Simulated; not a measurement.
# Gd2Ru4Si2C2, PBE: a self-consistent calculation at fixed positions

Program: an electronic-structure code (development build), plane waves with its own PAW datasets. The cell is strained, with displaced atoms. It was generated, and needn't be a real material.

## Input

Lengths are in Å, energies in eV and positions fractional. Keys for the starting density, mixing and convergence are left out.

```yaml
crystal:
  lattice:
    - [3.815312, 0.005241, 0.085332]
    - [1.900083, -5.655685, 0.097603]
    - [-0.159457, 0.071043, -7.433017]
  atoms:
    - { symbol: Gd, position: [0.046355, 0.911093, 0.762698] }
    - { symbol: Gd, position: [0.95259, 0.087838, 0.272861] }
    - { symbol: Ru, position: [0.652815, 0.679294, 0.429718] }
    - { symbol: Ru, position: [0.336483, 0.328129, 0.92746] }
    - { symbol: Ru, position: [0.335981, 0.320219, 0.552984] }
    - { symbol: Ru, position: [0.666528, 0.664379, 0.051346] }
    - { symbol: Si, position: [0.753472, 0.471108, 0.743798] }
    - { symbol: Si, position: [0.224287, 0.54402, 0.263119] }
    - { symbol: C, position: [0.491917, 0.010228, 0.978285] }
    - { symbol: C, position: [0.458145, 0.0256, 0.500764] }
kpoints:
  mp_grid: { grid: [5, 3, 3], shift: [0.0, 0.0, 0.5] }
magnetization:
  spin_polarized: false
scf:
  occupations: { method: fermi_dirac }
  lower_state_search: "off"
hamiltonian:
  pseudopotentials: { kind: paw }
  xc: pbe
basis:
  ecutwfc: 420
```

## Result

- Free energy: -43943.0582 eV per cell, -4394.3058 eV per atom (its zero depends on the PAW datasets)
- Energy extrapolated to zero smearing: -43942.1622 eV per cell
- Valence electrons: 116
- k-points at the start of the run: 23
- Spin: not polarised

Electrons near each atom are the smooth valence density's integral over a sphere (radii in Å: Gd 1.40, Ru 1.40, Si 1.40, C 1.06). The spheres may overlap, only waves up to 11 Å⁻¹ are summed, and the values aren't ionic charges.

| Atom | Electrons |
|---|---|
| Gd 1 | 15.86 |
| Gd 2 | 15.85 |
| Ru 3 | 15.38 |
| Ru 4 | 15.47 |
| Ru 5 | 15.79 |
| Ru 6 | 15.25 |
| Si 7 | 3.73 |
| Si 8 | 3.76 |
| C 9 | 3.88 |
| C 10 | 4.18 |

Long-wave Fourier components of the smooth valence density, as the integral over the cell of the density times exp(-iG·r), in electrons:

| h k l | d, Å | Re | Im |
|---|---|---|---|
| 0 0 1 | 7.426 | -1.50 | 0.96 |
| 0 1 0 | 5.657 | 1.63 | -0.73 |
| 0 1 -1 | 4.543 | -5.66 | 2.23 |
| 0 1 1 | 4.459 | 1.74 | 3.07 |
| 0 0 2 | 3.713 | 10.3 | 10.4 |
| 1 0 0 | 3.617 | -5.50 | -1.05 |
| 1 1 0 | 3.609 | -4.53 | -0.74 |
| 1 1 -1 | 3.309 | 16.5 | 1.01 |
| 1 0 -1 | 3.298 | -17.2 | 1.53 |
| 1 0 1 | 3.207 | 16.9 | 0.77 |
| 1 1 1 | 3.187 | -16.5 | -0.38 |
| 0 1 -2 | 3.132 | -24.3 | -4.13 |
| 0 1 2 | 3.077 | -23.5 | 2.44 |
| 0 2 0 | 2.829 | -6.50 | -1.58 |

This state isn't known to be the ground state. Spin polarisation was switched off, and a magnetic state may lie much lower.
